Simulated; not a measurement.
# Cu2La2Se2As2, PBE0: a self-consistent calculation at fixed positions

Program: an electronic-structure code (development build), plane waves with its own PAW datasets. The cell is a known structure type with other elements put in, at an estimated volume. It was generated, and needn't be a real material.

## Input

Lengths are in Å, energies in eV and positions fractional. Keys for the starting density, mixing and convergence are left out.

```yaml
crystal:
  lattice:
    - [4.308833, 0.0, 0.0]
    - [0.0, 4.308833, 0.0]
    - [0.0, 0.0, 9.320345]
  atoms:
    - { symbol: Cu, position: [0.25, 0.75, 0.5] }
    - { symbol: Cu, position: [0.75, 0.25, 0.5] }
    - { symbol: La, position: [0.25, 0.25, 0.1398] }
    - { symbol: La, position: [0.75, 0.75, 0.8602] }
    - { symbol: Se, position: [0.25, 0.25, 0.6698] }
    - { symbol: Se, position: [0.75, 0.75, 0.3302] }
    - { symbol: As, position: [0.25, 0.75, 0.0] }
    - { symbol: As, position: [0.75, 0.25, 0.0] }
kpoints:
  mp_grid: { grid: [3, 3, 1], shift: [0, 0, 0] }
magnetization:
  spin_polarized: false
scf:
  occupations: { method: methfessel_paxton, width: 0.0703 }
hamiltonian:
  pseudopotentials: { kind: paw }
  xc: pbe0
basis:
  ecutwfc: 420
```

## Result

The hybrid ran on the mesh above. Its free energy and density were then corrected to a 4×4×2 mesh, by adding the change that a PBE run showed between the two meshes.

- Free energy: -46411.5736 eV per cell, -5801.4467 eV per atom (its zero depends on the PAW datasets)
- Valence electrons: 122
- k-points at the start of the run: 3
- Spin: not polarised

Electrons near each atom are the smooth valence density's integral over a sphere (radii in Å: Cu 1.40, La 1.40, Se 1.40, As 1.40). The spheres may overlap, only waves up to 11 Å⁻¹ are summed, and the values aren't ionic charges.

| Atom | Electrons |
|---|---|
| Cu 1 | 18.25 |
| Cu 2 | 18.25 |
| La 3 | 8.68 |
| La 4 | 8.68 |
| Se 5 | 14.99 |
| Se 6 | 14.99 |
| As 7 | 14.83 |
| As 8 | 14.83 |

Long-wave Fourier components of the smooth valence density, as its integral over the cell times exp(-iG·r), in electrons:

| h k l | d, Å | Re | Im |
|---|---|---|---|
| 0 0 1 | 9.320 | -10.5 | 0.00 |
| 0 0 2 | 4.660 | 42.0 | 0.00 |
| 0 1 1 | 3.911 | 13.2 | 0.00 |
| 0 1 -1 | 3.911 | -13.2 | 0.00 |
| 1 0 1 | 3.911 | 13.2 | 0.00 |
| 1 0 -1 | 3.911 | -13.2 | 0.00 |
| 0 1 2 | 3.164 | -27.7 | 0.00 |
| 0 1 -2 | 3.164 | 27.7 | 0.00 |
| 1 0 2 | 3.164 | -27.7 | 0.00 |
| 1 0 -2 | 3.164 | 27.7 | 0.00 |
| 0 0 3 | 3.107 | 5.68 | 0.00 |
| 1 1 0 | 3.047 | 19.7 | 0.00 |
| 1 -1 0 | 3.047 | -19.7 | 0.00 |
| 1 1 1 | 2.896 | -3.58 | 0.00 |

This state isn't known to be the ground state.
